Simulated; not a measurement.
# ZnAgF3Te, a composed functional: a self-consistent calculation at fixed positions

Program: an electronic-structure code (development build), plane waves with its own PAW datasets. The cell is a crystal's, with a point defect. It was generated, and needn't be a real material.

## Input

Lengths are in Å, energies in eV and positions fractional. Keys for the starting density, mixing and convergence are left out.

```yaml
crystal:
  lattice:
    - [4.574367, -0.006013, -0.034122]
    - [-0.006013, 4.588742, -0.00221]
    - [-0.034122, -0.00221, 4.615205]
  atoms:
    - { symbol: Zn, position: [0.48776, 0.484907, 0.487808] }
    - { symbol: Ag, position: [0.015608, 0.026369, 0.008062] }
    - { symbol: F, position: [0.536504, 0.48064, 0.014733] }
    - { symbol: F, position: [0.043797, 0.547128, 0.506064] }
    - { symbol: F, position: [0.474269, 0.047541, 0.510855] }
    - { symbol: Te, position: [0.483807, 0.808676, 0.022249] }
kpoints:
  mp_grid: { grid: [4, 4, 4], shift: [0.5, 0.0, 0.0] }
magnetization:
  spin_polarized: false
scf:
  occupations: { method: fermi_dirac, width: 0.023 }
  lower_state_search: "off"
hamiltonian:
  pseudopotentials: { kind: paw }
  xc: { exchange: { rpbe: 0.49, pbe: 0.51 }, correlation: pbe }
basis:
  ecutwfc: 420
```

## Result

- Free energy: -20319.9557 eV per cell, -3386.6593 eV per atom (its zero depends on the PAW datasets)
- Energy extrapolated to zero smearing: -20319.9544 eV per cell
- Valence electrons: 68
- k-points at the start of the run: 32
- Spin: not polarised

Electrons near each atom are the smooth valence density's integral over a sphere (radii in Å: Zn 1.40, Ag 1.40, F 0.96, Te 1.40). The spheres may overlap, only waves up to 11 Å⁻¹ are summed, and the values aren't ionic charges.

| Atom | Electrons |
|---|---|
| Zn 1 | 11.25 |
| Ag 2 | 18.18 |
| F 3 | 7.20 |
| F 4 | 6.64 |
| F 5 | 6.68 |
| Te 6 | 15.99 |

Long-wave Fourier components of the smooth valence density, as its integral over the cell times exp(-iG·r), in electrons:

| h k l | d, Å | Re | Im |
|---|---|---|---|
| 0 0 1 | 4.615 | 11.3 | -3.19 |
| 0 1 0 | 4.589 | 3.97 | 7.35 |
| 1 0 0 | 4.574 | -12.6 | -4.89 |
| 1 0 -1 | 3.273 | 6.86 | 0.36 |
| 0 1 -1 | 3.256 | 18.8 | 6.99 |
| 0 1 1 | 3.252 | 21.2 | 7.39 |
| 1 -1 0 | 3.244 | 11.9 | 4.99 |
| 1 1 0 | 3.235 | 13.8 | -8.24 |
| 1 0 1 | 3.225 | 6.79 | 3.81 |
| 1 -1 -1 | 2.666 | 13.1 | 10.5 |
| 1 1 -1 | 2.663 | 17.0 | -14.4 |
| 1 -1 1 | 2.642 | 15.2 | 7.12 |
| 1 1 1 | 2.635 | 14.0 | -17.9 |
| 0 0 2 | 2.307 | 37.6 | -3.70 |

This state isn't known to be the ground state.
